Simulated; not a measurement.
# RbCdN3O6S, a composed functional: a self-consistent calculation at fixed positions

Program: an electronic-structure code (development build), plane waves with its own PAW datasets. The cell is a crystal's, with a point defect. It was generated, and needn't be a real material.

## Input

Lengths are in Å, energies in eV and positions fractional. Keys for the starting density, mixing and convergence are left out.

```yaml
crystal:
  lattice:
    - [5.576908, 0.021033, -0.089121]
    - [0.021033, 5.658066, -0.059883]
    - [-0.089121, -0.059883, 5.567853]
  atoms:
    - { symbol: Rb, position: [0.000889, 0.005078, 0.001384] }
    - { symbol: Cd, position: [0.486518, 0.505143, 0.508794] }
    - { symbol: "N", position: [0.002598, 0.508888, 0.507349] }
    - { symbol: "N", position: [0.504224, 0.005102, 0.495054] }
    - { symbol: "N", position: [0.529811, 0.519418, 0.995656] }
    - { symbol: O, position: [0.965504, 0.237589, 0.506854] }
    - { symbol: O, position: [0.015972, 0.769664, 0.534087] }
    - { symbol: O, position: [0.473145, 0.00095, 0.232906] }
    - { symbol: O, position: [0.502817, 0.003033, 0.76274] }
    - { symbol: O, position: [0.253973, 0.491369, 0.000977] }
    - { symbol: O, position: [0.770595, 0.493344, 0.997595] }
    - { symbol: S, position: [0.543722, 0.249441, 0.881739] }
kpoints:
  mp_grid: { grid: [3, 3, 3], shift: [0.5, 0.5, 0.5] }
magnetization:
  spin_polarized: false
scf:
  occupations: { method: fermi_dirac }
  lower_state_search: "off"
hamiltonian:
  pseudopotentials: { kind: paw }
  xc: { exchange: { pbe: 0.74, b88: 0.26 }, correlation: lda }
basis:
  ecutwfc: 420
```

## Result

- Free energy: -17143.8436 eV per cell, -1428.6536 eV per atom (its zero depends on the PAW datasets)
- Energy extrapolated to zero smearing: -17143.6178 eV per cell
- Valence electrons: 86
- k-points at the start of the run: 14
- Spin: not polarised

Electrons near each atom are the smooth valence density's integral over a sphere (radii in Å: Rb 1.40, Cd 1.40, N 1.02, O 0.95, S 1.32). The spheres may overlap, only waves up to 11 Å⁻¹ are summed, and the values aren't ionic charges.

| Atom | Electrons |
|---|---|
| Rb 1 | 7.49 |
| Cd 2 | 18.49 |
| N 3 | 4.71 |
| N 4 | 4.89 |
| N 5 | 5.47 |
| O 6 | 5.41 |
| O 7 | 5.48 |
| O 8 | 5.53 |
| O 9 | 5.87 |
| O 10 | 5.48 |
| O 11 | 5.76 |
| S 12 | 6.96 |

Long-wave Fourier components of the smooth valence density, as its integral over the cell times exp(-iG·r), in electrons:

| h k l | d, Å | Re | Im |
|---|---|---|---|
| 0 1 0 | 5.657 | -13.7 | -4.32 |
| 1 0 0 | 5.575 | -18.5 | 0.30 |
| 0 0 1 | 5.565 | -10.3 | 5.54 |
| 0 1 -1 | 4.010 | 5.63 | -1.92 |
| 1 0 -1 | 4.003 | 6.36 | 3.75 |
| 1 1 0 | 3.985 | 10.3 | 3.04 |
| 1 -1 0 | 3.957 | 5.18 | -2.58 |
| 0 1 1 | 3.926 | 8.73 | -4.41 |
| 1 0 1 | 3.877 | 3.01 | 0.01 |
| 1 1 -1 | 3.299 | 0.85 | -2.23 |
| 1 -1 -1 | 3.237 | -2.60 | -3.97 |
| 1 -1 1 | 3.213 | 1.09 | -3.35 |
| 1 1 1 | 3.183 | -6.14 | 1.22 |
| 0 2 0 | 2.829 | 31.6 | -1.28 |

This state isn't known to be the ground state.
